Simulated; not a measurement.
# Zr8O16, r2SCAN +U: a self-consistent calculation at fixed positions

Program: an electronic-structure code (development build), plane waves with its own PAW datasets. The cell is a crystal's, with a point defect. It was generated, and needn't be a real material.

## Input

Lengths are in Å, energies in eV and positions fractional. Keys for the starting density, mixing and convergence are left out.

```yaml
crystal:
  lattice:
    - [0.0, 5.08940517, 5.08940517]
    - [5.08940517, 0.0, 5.08940517]
    - [5.08940517, 5.08940517, 0.0]
  atoms:
    - { symbol: Zr, position: [0.007710238, 0.007710238, 0.007710238] }
    - { symbol: Zr, position: [0.007710238, 0.007710238, 0.476869285] }
    - { symbol: Zr, position: [0.007710238, 0.476869285, 0.007710238] }
    - { symbol: Zr, position: [0.0, 0.5, 0.5] }
    - { symbol: Zr, position: [0.476869285, 0.007710238, 0.007710238] }
    - { symbol: Zr, position: [0.5, 0.0, 0.5] }
    - { symbol: Zr, position: [0.5, 0.5, 0.0] }
    - { symbol: Zr, position: [0.5, 0.5, 0.5] }
    - { symbol: O, position: [0.125, 0.125, 0.125] }
    - { symbol: O, position: [0.125, 0.125, 0.625] }
    - { symbol: O, position: [0.125, 0.625, 0.125] }
    - { symbol: O, position: [0.125, 0.625, 0.625] }
    - { symbol: O, position: [0.625, 0.125, 0.125] }
    - { symbol: O, position: [0.625, 0.125, 0.625] }
    - { symbol: O, position: [0.625, 0.625, 0.125] }
    - { symbol: O, position: [0.625, 0.625, 0.625] }
    - { symbol: O, position: [0.375, 0.375, 0.375] }
    - { symbol: O, position: [0.375, 0.375, 0.875] }
    - { symbol: O, position: [0.375, 0.875, 0.375] }
    - { symbol: O, position: [0.375, 0.875, 0.875] }
    - { symbol: O, position: [0.875, 0.375, 0.375] }
    - { symbol: O, position: [0.875, 0.375, 0.875] }
    - { symbol: O, position: [0.875, 0.875, 0.375] }
    - { symbol: O, position: [0.875, 0.875, 0.875], spin: 1.0 }
kpoints:
  mp_grid: { grid: [3, 3, 3], shift: [0.0, 0.0, 0.0] }
magnetization:
  spin_polarized: true
scf:
  occupations: { method: gaussian, width: 0.026 }
hamiltonian:
  pseudopotentials: { kind: paw }
  xc: r2scan
  hubbard:
    projectors: all-electron-ortho-atomic
    sites: [{ species: O, l: p, u_eff: 6.75 }]
basis:
  ecutwfc: 500
total_charge: 1
```

## Result

- Free energy: -42673.3041 eV per cell, -1778.0543 eV per atom (its zero depends on the PAW datasets)
- Energy extrapolated to zero smearing: -42673.3041 eV per cell
- Valence electrons: 191
- k-points at the start of the run: 14 (the crystal's symmetry wasn't imposed)
- Spin: collinear
- Total spin moment of the cell: about 1.0 μB

Electrons near each atom are the smooth valence density's integral over a sphere (radii in Å: Zr 1.40, O 0.95). The spheres may overlap, only waves up to 11 Å⁻¹ are summed, and the values aren't ionic charges. The spin moments are the program's own, from other spheres that don't overlap.

| Atom | Electrons | Spin moment, μB |
|---|---|---|
| Zr 1 | 9.97 | 0.00 |
| Zr 2 | 9.97 | 0.00 |
| Zr 3 | 9.97 | 0.00 |
| Zr 4 | 9.90 | 0.00 |
| Zr 5 | 9.97 | 0.00 |
| Zr 6 | 9.90 | 0.00 |
| Zr 7 | 9.90 | 0.00 |
| Zr 8 | 9.90 | 0.00 |
| O 9 | 6.05 | 0.01 |
| O 10 | 5.89 | 0.06 |
| O 11 | 5.90 | 0.00 |
| O 12 | 5.90 | 0.00 |
| O 13 | 5.90 | 0.00 |
| O 14 | 5.90 | 0.00 |
| O 15 | 5.89 | 0.06 |
| O 16 | 5.92 | 0.00 |
| O 17 | 5.92 | 0.01 |
| O 18 | 5.94 | 0.00 |
| O 19 | 5.94 | 0.00 |
| O 20 | 5.94 | 0.00 |
| O 21 | 5.94 | 0.00 |
| O 22 | 5.94 | 0.00 |
| O 23 | 5.94 | 0.00 |
| O 24 | 5.59 | 0.84 |

Long-wave Fourier components of the smooth valence density, as its integral over the cell times exp(-iG·r), in electrons:

| h k l | d, Å | Re | Im |
|---|---|---|---|
| 0 0 1 | 5.877 | -0.14 | -2.77 |
| 0 1 0 | 5.877 | -0.14 | -2.77 |
| 1 0 0 | 5.877 | -0.14 | -2.77 |
| 1 1 1 | 5.877 | 0.14 | -2.77 |
| 0 1 1 | 5.089 | 0.00 | -3.49 |
| 1 0 1 | 5.089 | 0.00 | -3.49 |
| 1 1 0 | 5.089 | 0.00 | -3.37 |
| 1 1 2 | 3.599 | 0.14 | 0.00 |
| 1 -1 0 | 3.599 | -0.14 | 0.00 |
| 0 1 2 | 3.069 | -0.05 | -0.78 |
| 0 2 1 | 3.069 | -0.05 | -0.78 |
| 1 0 2 | 3.069 | -0.05 | -0.78 |
| 1 1 -1 | 3.069 | 0.14 | -0.68 |
| 1 2 0 | 3.069 | -0.14 | -0.68 |

This state isn't known to be the ground state.
